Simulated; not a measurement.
# Pb2Pu6, r2SCAN: a self-consistent calculation at fixed positions

Program: an electronic-structure code (development build), plane waves with its own PAW datasets. The cell matches entry 1523091 of the Crystallography Open Database, at 1.033 times its volume per atom.

## Input

Lengths are in Å, energies in eV and positions fractional. Keys for the starting density, mixing and convergence are left out.

```yaml
crystal:
  lattice:
    - [4.78858498, 4.78858498, 0.0]
    - [0.0, 4.78858498, 4.78858498]
    - [4.78858498, 0.0, 4.78858498]
  atoms:
    - { symbol: Pb, position: [0.0, 0.0, 0.0] }
    - { symbol: Pb, position: [0.5, 0.5, 0.5] }
    - { symbol: Pu, position: [0.0, 0.5, 0.0] }
    - { symbol: Pu, position: [0.5, 0.0, 0.5] }
    - { symbol: Pu, position: [0.0, 0.0, 0.5] }
    - { symbol: Pu, position: [0.5, 0.5, 0.0] }
    - { symbol: Pu, position: [0.0, 0.5, 0.5] }
    - { symbol: Pu, position: [0.5, 0.0, 0.0] }
kpoints:
  mp_grid: { grid: [3, 3, 3], shift: [0.0, 0.0, 0.0] }
magnetization:
  spin_polarized: true
scf:
  occupations: { method: fermi_dirac }
hamiltonian:
  pseudopotentials: { kind: paw }
  xc: r2scan
basis:
  ecutwfc: 500
```

## Result

- Free energy: -114316.5922 eV per cell, -14289.5740 eV per atom (its zero depends on the PAW datasets)
- Energy extrapolated to zero smearing: -114316.4213 eV per cell
- Valence electrons: 124
- k-points at the start of the run: 4
- Spin: collinear
- Total spin moment of the cell: about 36.2 μB

Electrons near each atom are the smooth valence density's integral over a sphere (radii in Å: Pb 1.40, Pu 1.40). The spheres may overlap, only waves up to 11 Å⁻¹ are summed, and the values aren't ionic charges. The spin moments are the program's own, from other spheres that don't overlap.

| Atom | Electrons | Spin moment, μB |
|---|---|---|
| Pb 1 | 12.26 | -0.24 |
| Pb 2 | 12.26 | -0.24 |
| Pu 3 | 13.37 | 5.58 |
| Pu 4 | 13.37 | 5.58 |
| Pu 5 | 13.37 | 5.58 |
| Pu 6 | 13.37 | 5.58 |
| Pu 7 | 13.37 | 5.58 |
| Pu 8 | 13.37 | 5.58 |

Long-wave Fourier components of the smooth valence density, as the integral over the cell of the density times exp(-iG·r), in electrons:

| h k l | d, Å | Re | Im |
|---|---|---|---|
| 0 1 1 | 4.789 | -1.59 | 0.00 |
| 1 0 1 | 4.789 | -1.59 | 0.00 |
| 1 1 0 | 4.789 | -1.59 | 0.00 |
| 0 0 2 | 2.765 | 53.4 | 0.00 |
| 0 2 0 | 2.765 | 53.4 | 0.00 |
| 2 0 0 | 2.765 | 53.4 | 0.00 |
| 2 2 2 | 2.765 | 53.4 | 0.00 |
| 0 2 2 | 2.394 | 42.8 | 0.00 |
| 2 0 2 | 2.394 | 42.8 | 0.00 |
| 2 2 0 | 2.394 | 42.8 | 0.00 |
| 1 2 3 | 2.142 | 0.99 | 0.00 |
| 1 2 -1 | 2.142 | 0.99 | 0.00 |
| 1 3 2 | 2.142 | 0.99 | 0.00 |
| 1 -1 2 | 2.142 | 0.99 | 0.00 |

This state isn't known to be the ground state. An open f shell has many self-consistent states, and a run often ends in a higher one.
